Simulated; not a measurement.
# Au2Sr2Sb2, r2SCAN: a self-consistent calculation at fixed positions

Program: an electronic-structure code (development build), plane waves with its own PAW datasets. The cell is a slab in vacuum. It was generated, and needn't be a real material.

## Input

Lengths are in Å, energies in eV and positions fractional. Keys for the starting density, mixing and convergence are left out.

```yaml
crystal:
  lattice:
    - [8.960949, 0.0, 0.0]
    - [0.013143, -4.756975, 0.0]
    - [0.0, 0.0, 19.94170619]
  atoms:
    - { symbol: Au, position: [0.993231, 0.056973, 0.42624237] }
    - { symbol: Au, position: [0.507418, 0.083543, 0.43604805] }
    - { symbol: Sr, position: [0.25243, 0.557276, 0.50720763] }
    - { symbol: Sr, position: [0.745113, 0.060486, 0.56666672] }
    - { symbol: Sb, position: [0.748036, 0.57629, 0.50246878] }
    - { symbol: Sb, position: [0.245764, 0.051359, 0.57375764] }
kpoints:
  mp_grid: { grid: [2, 4, 1], shift: [0.0, 0.5, 0.0] }
magnetization:
  spin_polarized: false
scf:
  occupations: { method: cold, width: 0.1138 }
  lower_state_search: "off"
hamiltonian:
  pseudopotentials: { kind: paw }
  xc: r2scan
efield:
  axis: 3
  dipole_correction: true
basis:
  ecutwfc: 500
```

## Result

- Free energy: -46430.7212 eV per cell, -7738.4535 eV per atom (its zero depends on the PAW datasets)
- Energy extrapolated to zero smearing: -46430.7212 eV per cell
- Valence electrons: 88
- k-points at the start of the run: 4
- Spin: not polarised

Electrons near each atom are the smooth valence density's integral over a sphere (radii in Å: Au 1.40, Sr 1.40, Sb 1.40). The spheres may overlap, only waves up to 11 Å⁻¹ are summed, and the values aren't ionic charges.

| Atom | Electrons |
|---|---|
| Au 1 | 17.62 |
| Au 2 | 17.64 |
| Sr 3 | 8.18 |
| Sr 4 | 8.21 |
| Sb 5 | 13.17 |
| Sb 6 | 13.20 |

Long-wave Fourier components of the smooth valence density, as its integral over the cell times exp(-iG·r), in electrons:

| h k l | d, Å | Re | Im |
|---|---|---|---|
| 0 0 1 | 19.942 | -80.8 | -4.54 |
| 0 0 2 | 9.971 | 61.4 | 8.21 |
| 1 0 0 | 8.961 | -0.20 | 1.42 |
| 1 0 1 | 8.174 | 4.45 | -3.02 |
| 1 0 -1 | 8.174 | -3.11 | -1.13 |
| 1 0 2 | 6.665 | -8.23 | 5.03 |
| 1 0 -2 | 6.665 | 4.54 | 2.45 |
| 0 0 3 | 6.647 | -35.7 | -10.2 |
| 1 0 3 | 5.339 | 10.3 | -6.47 |
| 1 0 -3 | 5.339 | -4.02 | -5.00 |
| 0 0 4 | 4.985 | 10.2 | 10.1 |
| 0 1 0 | 4.757 | 28.6 | -11.6 |
| 0 1 1 | 4.627 | -27.1 | 5.02 |
| 0 1 -1 | 4.627 | -21.1 | 14.5 |

This state isn't known to be the ground state.
